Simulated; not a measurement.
# HgF2, a composed functional: a self-consistent calculation at fixed positions

Program: an electronic-structure code (development build), plane waves with its own PAW datasets. The cell is strained, with displaced atoms. It was generated, and needn't be a real material.

## Input

Lengths are in Å, energies in eV and positions fractional. Keys for the starting density, mixing and convergence are left out.

```yaml
crystal:
  lattice:
    - [-0.038604, 2.846551, 2.770034]
    - [2.81553, -0.049285, 2.780716]
    - [2.803858, 2.845561, -0.037614]
  atoms:
    - { symbol: Hg, position: [0.005191, 0.961612, 0.970908] }
    - { symbol: F, position: [0.290232, 0.282785, 0.214137] }
    - { symbol: F, position: [0.711379, 0.760152, 0.693277] }
kpoints:
  mp_grid: { grid: [6, 6, 6], shift: [0.5, 0.5, 0.5] }
magnetization:
  spin_polarized: false
scf:
  occupations: { method: gaussian, width: 0.0218 }
  lower_state_search: "off"
hamiltonian:
  pseudopotentials: { kind: paw }
  xc: { exchange: r2scan, correlation: pbesol }
basis:
  ecutwfc: 500
```

## Result

- Free energy: -15463.5361 eV per cell, -5154.5120 eV per atom (its zero depends on the PAW datasets)
- Energy extrapolated to zero smearing: -15463.5361 eV per cell
- Valence electrons: 34
- k-points at the start of the run: 108
- Spin: not polarised

Electrons near each atom are the smooth valence density's integral over a sphere (radii in Å: Hg 1.40, F 0.96). The spheres may overlap, only waves up to 11 Å⁻¹ are summed, and the values aren't ionic charges.

| Atom | Electrons |
|---|---|
| Hg 1 | 18.22 |
| F 2 | 6.70 |
| F 3 | 6.69 |

Long-wave Fourier components of the smooth valence density, as its integral over the cell times exp(-iG·r), in electrons:

| h k l | d, Å | Re | Im |
|---|---|---|---|
| 0 1 0 | 3.295 | 12.2 | 3.29 |
| 1 0 0 | 3.279 | 10.5 | -0.42 |
| 0 0 1 | 3.279 | 12.4 | 2.21 |
| 1 1 1 | 3.221 | 16.4 | 5.65 |
| 1 0 1 | 2.870 | 2.08 | -1.09 |
| 0 1 1 | 2.829 | 0.40 | 3.26 |
| 1 1 0 | 2.794 | 1.55 | 3.84 |
| 1 -1 0 | 2.033 | 15.8 | -1.18 |
| 0 1 -1 | 2.019 | 15.4 | -2.85 |
| 1 0 -1 | 1.998 | 15.3 | -3.98 |
| 1 1 2 | 1.997 | 13.1 | 7.36 |
| 2 1 1 | 1.985 | 13.7 | 3.69 |
| 1 2 1 | 1.978 | 13.3 | 4.72 |
| 1 -1 1 | 1.739 | 4.73 | -1.24 |

This state isn't known to be the ground state.
